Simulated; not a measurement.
# TeClCu6, ωPBEh: a self-consistent calculation at fixed positions

Program: an electronic-structure code (development build), plane waves with its own PAW datasets. The cell is a known structure type with other elements put in, then strained and with its atoms displaced. It was generated, and needn't be a real material.

## Input

Lengths are in Å, energies in eV and positions fractional. Keys for the starting density, mixing and convergence are left out.

```yaml
crystal:
  lattice:
    - [3.662972, 1.963866, 3.461796]
    - [-3.581313, 2.05342, 3.320242]
    - [0.118385, -4.114102, 3.450349]
  atoms:
    - { symbol: Te, position: [0.258676, 0.261922, 0.240426] }
    - { symbol: Cl, position: [0.569122, 0.572125, 0.573778] }
    - { symbol: Cu, position: [0.771222, 0.198345, 0.766889] }
    - { symbol: Cu, position: [0.775604, 0.760007, 0.193712] }
    - { symbol: Cu, position: [0.202466, 0.767248, 0.769698] }
    - { symbol: Cu, position: [0.972001, 0.466921, 0.976926] }
    - { symbol: Cu, position: [0.971114, 0.967034, 0.46859] }
    - { symbol: Cu, position: [0.465141, 0.983653, 0.96724] }
kpoints:
  mp_grid: { grid: [2, 2, 2], shift: [0, 0, 0] }
magnetization:
  spin_polarized: false
scf:
  occupations: { method: methfessel_paxton, width: 0.0483 }
hamiltonian:
  pseudopotentials: { kind: paw }
  xc: wpbeh
basis:
  ecutwfc: 420
```

## Result

The hybrid ran on the mesh above. Its free energy and density were then corrected to a 4×4×4 mesh, by adding the change that a PBE run showed between the two meshes.

- Free energy: -47803.8572 eV per cell, -5975.4822 eV per atom (its zero depends on the PAW datasets)
- Valence electrons: 137
- k-points at the start of the run: 8
- Spin: not polarised

Electrons near each atom are the smooth valence density's integral over a sphere (radii in Å: Te 1.40, Cl 1.28, Cu 1.40). The spheres may overlap, only waves up to 11 Å⁻¹ are summed, and the values aren't ionic charges.

| Atom | Electrons |
|---|---|
| Te 1 | 14.28 |
| Cl 2 | 6.27 |
| Cu 3 | 18.66 |
| Cu 4 | 18.60 |
| Cu 5 | 18.59 |
| Cu 6 | 18.86 |
| Cu 7 | 18.71 |
| Cu 8 | 18.83 |

Long-wave Fourier components of the smooth valence density, as its integral over the cell times exp(-iG·r), in electrons:

| h k l | d, Å | Re | Im |
|---|---|---|---|
| 1 0 0 | 5.336 | 21.6 | 9.27 |
| 0 0 1 | 5.295 | 22.8 | 10.1 |
| 0 1 0 | 5.262 | 19.7 | 9.11 |
| 1 0 1 | 4.056 | -7.02 | -1.52 |
| 0 1 1 | 3.890 | -7.68 | 1.39 |
| 1 1 0 | 3.889 | -7.74 | 2.65 |
| 1 -1 0 | 3.619 | -13.1 | -2.26 |
| 0 1 -1 | 3.592 | -13.5 | -4.13 |
| 1 0 -1 | 3.518 | -12.8 | 0.27 |
| 1 1 1 | 3.408 | -44.1 | 36.4 |
| 1 -1 1 | 3.047 | -45.5 | -57.4 |
| 1 -1 -1 | 2.932 | -41.3 | 53.5 |
| 1 1 -1 | 2.917 | -46.4 | -54.9 |
| 2 0 0 | 2.668 | -5.90 | 14.4 |

This state isn't known to be the ground state.
